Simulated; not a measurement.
# Ba12Co4P8, a composed functional: a self-consistent calculation at fixed positions

Program: an electronic-structure code (development build), plane waves with its own PAW datasets. The cell is disordered. It was generated, and needn't be a real material.

## Input

Lengths are in Å, energies in eV and positions fractional. Keys for the starting density, mixing and convergence are left out.

```yaml
crystal:
  lattice:
    - [8.192918, -0.437896, -0.74016]
    - [-0.480333, 10.140624, 2.175144]
    - [-0.756992, 1.232946, 9.99417]
  atoms:
    - { symbol: Ba, position: [0.822975, 0.305409, 0.897024] }
    - { symbol: Ba, position: [0.768401, 0.479824, 0.399232] }
    - { symbol: Ba, position: [0.289895, 0.558463, 0.029152] }
    - { symbol: Ba, position: [0.618907, 0.814867, 0.879352] }
    - { symbol: Ba, position: [0.524736, 0.065022, 0.518136] }
    - { symbol: Ba, position: [0.734351, 0.748415, 0.563894] }
    - { symbol: Ba, position: [0.181703, 0.825544, 0.6814] }
    - { symbol: Ba, position: [0.180595, 0.910862, 0.289248] }
    - { symbol: Co, position: [0.071086, 0.624922, 0.228655] }
    - { symbol: Co, position: [0.478091, 0.317656, 0.998694] }
    - { symbol: Co, position: [0.879118, 0.201722, 0.641641] }
    - { symbol: Co, position: [0.892351, 0.317403, 0.217029] }
    - { symbol: Ba, position: [0.329273, 0.041962, 0.932718] }
    - { symbol: Ba, position: [0.694478, 0.028732, 0.21315] }
    - { symbol: Ba, position: [0.183046, 0.455705, 0.706666] }
    - { symbol: Ba, position: [0.315276, 0.387508, 0.40988] }
    - { symbol: P, position: [0.847359, 0.794225, 0.162219] }
    - { symbol: P, position: [0.996628, 0.065209, 0.429856] }
    - { symbol: P, position: [0.558168, 0.519831, 0.787507] }
    - { symbol: P, position: [0.160974, 0.135308, 0.622202] }
    - { symbol: P, position: [0.802134, 0.561482, 0.079677] }
    - { symbol: P, position: [0.936053, 0.61415, 0.867348] }
    - { symbol: P, position: [0.236767, 0.228195, 0.14389] }
    - { symbol: P, position: [0.99238, 0.87854, 0.939123] }
kpoints:
  mp_grid: { grid: [3, 2, 2], shift: [0.5, 0.5, 0.0] }
magnetization:
  spin_polarized: false
scf:
  occupations: { method: fermi_dirac }
  lower_state_search: "off"
hamiltonian:
  pseudopotentials: { kind: paw }
  xc: { exchange: r2scan, correlation: pbesol }
basis:
  ecutwfc: 500
```

## Result

- Free energy: -98328.1045 eV per cell, -4097.0044 eV per atom (its zero depends on the PAW datasets)
- Energy extrapolated to zero smearing: -98327.6555 eV per cell
- Valence electrons: 228
- k-points at the start of the run: 6
- Spin: not polarised

Electrons near each atom are the smooth valence density's integral over a sphere (radii in Å: Ba 1.40, Co 1.39, P 1.39). The spheres may overlap, only waves up to 11 Å⁻¹ are summed, and the values aren't ionic charges.

| Atom | Electrons |
|---|---|
| Ba 1 | 7.42 |
| Ba 2 | 7.41 |
| Ba 3 | 7.42 |
| Ba 4 | 7.45 |
| Ba 5 | 7.40 |
| Ba 6 | 7.41 |
| Ba 7 | 7.45 |
| Ba 8 | 7.42 |
| Co 9 | 16.26 |
| Co 10 | 16.25 |
| Co 11 | 16.14 |
| Co 12 | 16.10 |
| Ba 13 | 7.42 |
| Ba 14 | 7.42 |
| Ba 15 | 7.37 |
| Ba 16 | 7.40 |
| P 17 | 4.41 |
| P 18 | 4.33 |
| P 19 | 4.36 |
| P 20 | 4.47 |
| P 21 | 4.35 |
| P 22 | 4.42 |
| P 23 | 4.28 |
| P 24 | 4.21 |

Long-wave Fourier components of the smooth valence density, as its integral over the cell times exp(-iG·r), in electrons:

| h k l | d, Å | Re | Im |
|---|---|---|---|
| 0 1 0 | 9.780 | -15.2 | -23.6 |
| 0 0 1 | 9.438 | 14.6 | -11.2 |
| 0 1 1 | 8.216 | -15.8 | 12.8 |
| 1 0 0 | 8.101 | 26.4 | 8.44 |
| 1 0 -1 | 6.623 | -15.9 | 12.3 |
| 1 -1 0 | 6.449 | -19.2 | -5.89 |
| 1 -1 -1 | 6.358 | 13.1 | -35.0 |
| 1 1 0 | 6.048 | 2.78 | 6.83 |
| 0 1 -1 | 5.918 | -17.0 | -12.3 |
| 1 0 1 | 5.761 | -16.0 | -23.3 |
| 1 1 1 | 5.318 | 10.9 | 25.6 |
| 0 2 1 | 5.043 | -6.11 | 2.88 |
| 0 1 2 | 4.902 | -3.38 | -16.7 |
| 1 1 -1 | 4.893 | -14.9 | 8.15 |

This state isn't known to be the ground state.
